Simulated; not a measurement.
# K2Cu2S8Ho4, PBE: a self-consistent calculation at fixed positions

Program: an electronic-structure code (development build), plane waves with its own PAW datasets. The cell is a slab in vacuum. It was generated, and needn't be a real material.

## Input

Lengths are in Å, energies in eV and positions fractional. Keys for the starting density, mixing and convergence are left out.

```yaml
crystal:
  lattice:
    - [3.845703, 0.0, 0.0]
    - [1.892463, 6.486978, 0.0]
    - [0.0, 0.0, 25.609841]
  atoms:
    - { symbol: K, position: [0.126785, 0.781765, 0.214253] }
    - { symbol: K, position: [0.903957, 0.212115, 0.483674] }
    - { symbol: Cu, position: [0.838158, 0.332298, 0.221741] }
    - { symbol: Cu, position: [0.186731, 0.662784, 0.485841] }
    - { symbol: S, position: [0.270538, 0.480289, 0.039946] }
    - { symbol: S, position: [0.743581, 0.519886, 0.297072] }
    - { symbol: S, position: [0.736085, 0.526766, 0.15262] }
    - { symbol: S, position: [0.302626, 0.45329, 0.411151] }
    - { symbol: Ho, position: [0.356789, 0.260738, 0.321499] }
    - { symbol: Ho, position: [0.645991, 0.727864, 0.056104] }
    - { symbol: Ho, position: [0.63113, 0.733347, 0.387208] }
    - { symbol: Ho, position: [0.337921, 0.271863, 0.12974] }
    - { symbol: S, position: [0.437306, 0.124561, 0.222951] }
    - { symbol: S, position: [0.595288, 0.855456, 0.479181] }
    - { symbol: S, position: [0.000459, 0.980487, 0.35533] }
    - { symbol: S, position: [0.005844, 0.003216, 0.094137] }
kpoints:
  mp_grid: { grid: [5, 3, 1], shift: [0.0, 0.5, 0.0] }
magnetization:
  spin_polarized: false
scf:
  occupations: { method: fermi_dirac }
  lower_state_search: "off"
hamiltonian:
  pseudopotentials: { kind: paw }
  xc: pbe
basis:
  ecutwfc: 420
```

## Result

- Free energy: -68831.7839 eV per cell, -4301.9865 eV per atom (its zero depends on the PAW datasets)
- Energy extrapolated to zero smearing: -68830.4694 eV per cell
- Valence electrons: 188
- k-points at the start of the run: 8
- Spin: not polarised

Electrons near each atom are the smooth valence density's integral over a sphere (radii in Å: K 1.40, Cu 1.40, S 1.32, Ho 1.40). The spheres may overlap, only waves up to 11 Å⁻¹ are summed, and the values aren't ionic charges.

| Atom | Electrons |
|---|---|
| K 1 | 7.90 |
| K 2 | 7.86 |
| Cu 3 | 18.93 |
| Cu 4 | 18.56 |
| S 5 | 5.42 |
| S 6 | 5.48 |
| S 7 | 5.56 |
| S 8 | 5.46 |
| Ho 9 | 19.05 |
| Ho 10 | 18.99 |
| Ho 11 | 19.12 |
| Ho 12 | 19.10 |
| S 13 | 5.50 |
| S 14 | 5.46 |
| S 15 | 5.42 |
| S 16 | 5.35 |

Long-wave Fourier components of the smooth valence density, as the integral over the cell of the density times exp(-iG·r), in electrons:

| h k l | d, Å | Re | Im |
|---|---|---|---|
| 0 0 1 | 25.610 | -14.6 | -114 |
| 0 0 2 | 12.805 | 8.00 | -2.57 |
| 0 0 3 | 8.537 | -16.1 | -39.3 |
| 0 1 0 | 6.487 | -26.2 | 0.08 |
| 0 0 4 | 6.402 | 2.22 | -3.82 |
| 0 1 1 | 6.288 | -20.8 | 0.37 |
| 0 1 -1 | 6.288 | 21.5 | -29.4 |
| 0 1 2 | 5.787 | -16.7 | 51.1 |
| 0 1 -2 | 5.787 | 12.4 | 46.9 |
| 0 1 3 | 5.165 | 39.2 | 9.21 |
| 0 1 -3 | 5.165 | -29.4 | 5.45 |
| 0 0 5 | 5.122 | -15.7 | -14.1 |
| 0 1 4 | 4.557 | -8.52 | 3.33 |
| 0 1 -4 | 4.557 | -8.73 | 12.1 |

This state isn't known to be the ground state. Spin polarisation was switched off, and a magnetic state may lie much lower.
